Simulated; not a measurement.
# YFe2P2, a composed functional: a self-consistent calculation at fixed positions

Program: an electronic-structure code (development build), plane waves with its own PAW datasets. The cell is a known structure type with other elements put in, at an estimated volume. It was generated, and needn't be a real material.

## Input

Lengths are in Å, energies in eV and positions fractional. Keys for the starting density, mixing and convergence are left out.

```yaml
crystal:
  lattice:
    - [-2.659221, 2.630238, 0.0]
    - [0.0, 2.630238, 5.861843]
    - [2.659221, 2.630238, 0.0]
  atoms:
    - { symbol: "Y", position: [0.0, 0.0, 0.0] }
    - { symbol: Fe, position: [0.75, 0.5, 0.25] }
    - { symbol: Fe, position: [0.25, 0.5, 0.75] }
    - { symbol: P, position: [0.6388, 0.7224, 0.6388] }
    - { symbol: P, position: [0.3612, 0.2776, 0.3612] }
kpoints:
  mp_grid: { grid: [3, 2, 3], shift: [0, 0, 0] }
magnetization:
  spin_polarized: false
scf:
  occupations: { method: cold, width: 0.0181 }
hamiltonian:
  pseudopotentials: { kind: paw }
  xc: { exchange: pbe, correlation: pbe, exx: { coeff: 0.349 } }
basis:
  ecutwfc: 420
```

## Result

The hybrid ran on the mesh above. Its free energy and density were then corrected to a 5×3×5 mesh, by adding the change that a PBE run showed between the two meshes.

- Free energy: -14322.3039 eV per cell, -2864.4608 eV per atom (its zero depends on the PAW datasets)
- Valence electrons: 53
- k-points at the start of the run: 8
- Spin: not polarised

Electrons near each atom are the smooth valence density's integral over a sphere (radii in Å: Y 1.40, Fe 1.40, P 1.39). The spheres may overlap, only waves up to 11 Å⁻¹ are summed, and the values aren't ionic charges.

| Atom | Electrons |
|---|---|
| Y 1 | 8.66 |
| Fe 2 | 16.25 |
| Fe 3 | 16.25 |
| P 4 | 4.91 |
| P 5 | 4.91 |

Long-wave Fourier components of the smooth valence density, as the integral over the cell of the density times exp(-iG·r), in electrons:

| h k l | d, Å | Re | Im |
|---|---|---|---|
| 0 1 0 | 5.862 | -21.9 | 0.00 |
| 0 0 1 | 3.563 | 3.06 | 0.00 |
| 0 1 1 | 3.563 | 3.06 | 0.00 |
| 1 0 0 | 3.563 | 3.06 | 0.00 |
| 1 1 0 | 3.563 | 3.06 | 0.00 |
| 0 2 0 | 2.931 | 24.5 | 0.00 |
| 0 1 -1 | 2.702 | 6.82 | 0.00 |
| 0 2 1 | 2.702 | 6.82 | 0.00 |
| 1 2 0 | 2.702 | 6.82 | 0.00 |
| 1 -1 0 | 2.702 | 6.82 | 0.00 |
| 1 0 -1 | 2.659 | -14.3 | 0.00 |
| 1 1 1 | 2.630 | -14.3 | 0.00 |
| 1 1 -1 | 2.422 | 23.4 | 0.00 |
| 1 -1 -1 | 2.422 | 23.4 | 0.00 |

A later search on this cell and these settings reached a state 84 meV per atom lower, so the state above isn't the ground state. Spin polarisation was switched off, and a magnetic state may lie much lower.
